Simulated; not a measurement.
# Cu10Zr4, r2SCAN: a self-consistent calculation at fixed positions

Program: an electronic-structure code (development build), plane waves with its own PAW datasets. The cell is a known structure type with other elements put in, at an estimated volume. It was generated, and needn't be a real material.

## Input

Lengths are in Å, energies in eV and positions fractional. Keys for the starting density, mixing and convergence are left out.

```yaml
crystal:
  lattice:
    - [0.0, 0.0, 5.436202]
    - [5.917351, 0.0, 0.0]
    - [2.958676, 5.730733, -2.718101]
  atoms:
    - { symbol: Cu, position: [0.409, 0.926, 0.818] }
    - { symbol: Cu, position: [0.591, 0.074, 0.182] }
    - { symbol: Cu, position: [0.091, 0.744, 0.182] }
    - { symbol: Cu, position: [0.909, 0.256, 0.818] }
    - { symbol: Cu, position: [0.514, 0.736, 0.528] }
    - { symbol: Cu, position: [0.986, 0.264, 0.472] }
    - { symbol: Cu, position: [0.486, 0.264, 0.472] }
    - { symbol: Cu, position: [0.014, 0.736, 0.528] }
    - { symbol: Cu, position: [0.25, 0.5, 0.0] }
    - { symbol: Cu, position: [0.75, 0.5, 0.0] }
    - { symbol: Zr, position: [0.118, 0.12, 0.236] }
    - { symbol: Zr, position: [0.882, 0.88, 0.764] }
    - { symbol: Zr, position: [0.382, 0.356, 0.764] }
    - { symbol: Zr, position: [0.618, 0.644, 0.236] }
kpoints:
  mp_grid: { grid: [4, 4, 3], shift: [0.5, 0.5, 0.0] }
magnetization:
  spin_polarized: false
scf:
  occupations: { method: fermi_dirac }
  lower_state_search: "off"
hamiltonian:
  pseudopotentials: { kind: paw }
  xc: r2scan
basis:
  ecutwfc: 500
```

## Result

- Free energy: -83086.6844 eV per cell, -5934.7632 eV per atom (its zero depends on the PAW datasets)
- Energy extrapolated to zero smearing: -83086.5308 eV per cell
- Valence electrons: 238
- k-points at the start of the run: 24
- Spin: not polarised

Electrons near each atom are the smooth valence density's integral over a sphere (radii in Å: Cu 1.40, Zr 1.40). The spheres may overlap, only waves up to 11 Å⁻¹ are summed, and the values aren't ionic charges.

| Atom | Electrons |
|---|---|
| Cu 1 | 18.96 |
| Cu 2 | 18.96 |
| Cu 3 | 18.96 |
| Cu 4 | 18.96 |
| Cu 5 | 19.06 |
| Cu 6 | 19.06 |
| Cu 7 | 19.06 |
| Cu 8 | 19.06 |
| Cu 9 | 19.27 |
| Cu 10 | 19.27 |
| Zr 11 | 10.54 |
| Zr 12 | 10.54 |
| Zr 13 | 10.54 |
| Zr 14 | 10.54 |

Long-wave Fourier components of the smooth valence density, as its integral over the cell times exp(-iG·r), in electrons:

| h k l | d, Å | Re | Im |
|---|---|---|---|
| 0 0 1 | 5.731 | -1.48 | 0.00 |
| 0 1 0 | 5.258 | -8.91 | 0.00 |
| 0 1 1 | 5.258 | -8.91 | 0.00 |
| 1 1 1 | 3.282 | 21.4 | 0.00 |
| 1 1 -1 | 3.282 | -21.4 | 0.00 |
| 1 -1 0 | 3.282 | -21.4 | 0.00 |
| 1 -1 -2 | 3.282 | 21.4 | 0.00 |
| 0 1 2 | 3.210 | -19.9 | 0.00 |
| 0 1 -1 | 3.210 | -19.9 | 0.00 |
| 0 2 1 | 2.959 | 36.1 | 0.00 |
| 0 0 2 | 2.865 | 22.7 | 0.00 |
| 2 0 -1 | 2.718 | -6.92 | 0.00 |
| 0 2 0 | 2.629 | -39.1 | 0.00 |
| 0 2 2 | 2.629 | -39.1 | 0.00 |

This state isn't known to be the ground state.
